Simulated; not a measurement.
# Hg6PdO2, a composed functional: a self-consistent calculation at fixed positions

Program: an electronic-structure code (development build), plane waves with its own PAW datasets. The cell is a known structure type with other elements put in, then strained and with its atoms displaced. It was generated, and needn't be a real material.

## Input

Lengths are in Å, energies in eV and positions fractional. Keys for the starting density, mixing and convergence are left out.

```yaml
crystal:
  lattice:
    - [6.190055, 0.004074, 0.011956]
    - [-1.297104, 6.070818, 0.011825]
    - [-0.06466, -1.26012, 6.145889]
  atoms:
    - { symbol: Hg, position: [0.079171, 0.760438, 0.693775] }
    - { symbol: Hg, position: [0.906263, 0.248047, 0.314463] }
    - { symbol: Hg, position: [0.316811, 0.978312, 0.189372] }
    - { symbol: Hg, position: [0.71344, 0.031268, 0.795404] }
    - { symbol: Pd, position: [0.996135, 0.019152, 0.011045] }
    - { symbol: O, position: [0.519571, 0.417552, 0.560303] }
    - { symbol: O, position: [0.440971, 0.582703, 0.429179] }
    - { symbol: Hg, position: [0.219541, 0.319788, 0.894041] }
    - { symbol: Hg, position: [0.779611, 0.682264, 0.104781] }
kpoints:
  mp_grid: { grid: [3, 3, 3], shift: [0.5, 0.5, 0.0] }
magnetization:
  spin_polarized: false
scf:
  occupations: { method: cold, width: 0.0329 }
  lower_state_search: "off"
hamiltonian:
  pseudopotentials: { kind: paw }
  xc: { exchange: r2scan, correlation: pbe }
basis:
  ecutwfc: 500
```

## Result

- Free energy: -91066.7307 eV per cell, -10118.5256 eV per atom (its zero depends on the PAW datasets)
- Energy extrapolated to zero smearing: -91066.7302 eV per cell
- Valence electrons: 150
- k-points at the start of the run: 14
- Spin: not polarised

Electrons near each atom are the smooth valence density's integral over a sphere (radii in Å: Hg 1.40, Pd 1.40, O 0.95). The spheres may overlap, only waves up to 11 Å⁻¹ are summed, and the values aren't ionic charges.

| Atom | Electrons |
|---|---|
| Hg 1 | 18.57 |
| Hg 2 | 18.66 |
| Hg 3 | 18.62 |
| Hg 4 | 18.74 |
| Pd 5 | 18.49 |
| O 6 | 5.40 |
| O 7 | 5.40 |
| Hg 8 | 18.64 |
| Hg 9 | 18.58 |

Long-wave Fourier components of the smooth valence density, as its integral over the cell times exp(-iG·r), in electrons:

| h k l | d, Å | Re | Im |
|---|---|---|---|
| 0 0 1 | 6.149 | 32.0 | -0.48 |
| 1 0 0 | 6.046 | 30.7 | 1.48 |
| 0 1 0 | 5.951 | 27.2 | -2.89 |
| 1 -1 0 | 4.784 | 18.1 | 3.23 |
| 0 1 -1 | 4.776 | 27.8 | -1.13 |
| 1 0 -1 | 4.425 | 10.2 | -3.05 |
| 1 0 1 | 4.206 | 19.8 | 2.35 |
| 1 -1 1 | 4.015 | 18.9 | 2.47 |
| 0 1 1 | 3.906 | 16.6 | -0.58 |
| 1 1 0 | 3.849 | 6.13 | 0.86 |
| 1 -1 -1 | 3.574 | 33.3 | -1.83 |
| 1 1 -1 | 3.528 | 28.7 | -4.45 |
| 0 0 2 | 3.075 | -14.5 | -2.16 |
| 1 1 1 | 3.050 | -69.7 | -1.19 |

This state isn't known to be the ground state.
